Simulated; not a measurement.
# Cs2NaVCl6, a composed functional: a self-consistent calculation at fixed positions

Program: an electronic-structure code (development build), plane waves with its own PAW datasets. The cell is strained, with displaced atoms. It was generated, and needn't be a real material.

## Input

Lengths are in Å, energies in eV and positions fractional. Keys for the starting density, mixing and convergence are left out.

```yaml
crystal:
  lattice:
    - [0.008001, 5.203135, 5.235707]
    - [5.412233, -0.08182, 5.325528]
    - [5.418677, 5.299399, -0.088263]
  atoms:
    - { symbol: Cs, position: [0.235839, 0.242815, 0.282662] }
    - { symbol: Cs, position: [0.731033, 0.759188, 0.787935] }
    - { symbol: Na, position: [0.449571, 0.535988, 0.504313] }
    - { symbol: V, position: [0.990878, 0.06749, 0.942786] }
    - { symbol: Cl, position: [0.211823, 0.792084, 0.72491] }
    - { symbol: Cl, position: [0.787427, 0.243638, 0.769844] }
    - { symbol: Cl, position: [0.765344, 0.220043, 0.251849] }
    - { symbol: Cl, position: [0.216435, 0.751382, 0.231649] }
    - { symbol: Cl, position: [0.783381, 0.765066, 0.213833] }
    - { symbol: Cl, position: [0.275577, 0.18163, 0.820435] }
kpoints:
  mp_grid: { grid: [3, 3, 3], shift: [0.0, 0.0, 0.0] }
magnetization:
  spin_polarized: false
scf:
  occupations: { method: fermi_dirac }
  lower_state_search: "off"
hamiltonian:
  pseudopotentials: { kind: paw }
  xc: { exchange: pbe, correlation: pbe }
basis:
  ecutwfc: 420
```

## Result

- Free energy: -22231.9654 eV per cell, -2223.1965 eV per atom (its zero depends on the PAW datasets)
- Energy extrapolated to zero smearing: -22231.7845 eV per cell
- Valence electrons: 82
- k-points at the start of the run: 14
- Spin: not polarised

Electrons near each atom are the smooth valence density's integral over a sphere (radii in Å: Cs 1.40, Na 1.40, V 1.40, Cl 1.28). The spheres may overlap, only waves up to 11 Å⁻¹ are summed, and the values aren't ionic charges.

| Atom | Electrons |
|---|---|
| Cs 1 | 6.68 |
| Cs 2 | 6.69 |
| Na 3 | 8.22 |
| V 4 | 12.27 |
| Cl 5 | 6.21 |
| Cl 6 | 6.41 |
| Cl 7 | 6.18 |
| Cl 8 | 6.20 |
| Cl 9 | 6.18 |
| Cl 10 | 6.26 |

Long-wave Fourier components of the smooth valence density, as the integral over the cell of the density times exp(-iG·r), in electrons:

| h k l | d, Å | Re | Im |
|---|---|---|---|
| 0 0 1 | 6.243 | 7.14 | 3.31 |
| 0 1 0 | 6.233 | 9.28 | -2.07 |
| 1 1 1 | 6.104 | 5.43 | -0.55 |
| 1 0 0 | 6.092 | 8.40 | -1.92 |
| 0 1 1 | 5.411 | 17.9 | 0.53 |
| 1 1 0 | 5.322 | 17.4 | -3.74 |
| 1 0 1 | 5.290 | 16.0 | 6.76 |
| 0 1 -1 | 3.817 | 14.5 | -9.58 |
| 1 2 1 | 3.795 | 15.0 | -7.16 |
| 1 0 -1 | 3.794 | 15.3 | 3.04 |
| 1 1 2 | 3.788 | 15.2 | -2.94 |
| 1 -1 0 | 3.778 | 14.1 | 5.40 |
| 2 1 1 | 3.691 | 16.7 | 7.41 |
| 0 1 2 | 3.264 | 5.59 | 4.47 |

This state isn't known to be the ground state.
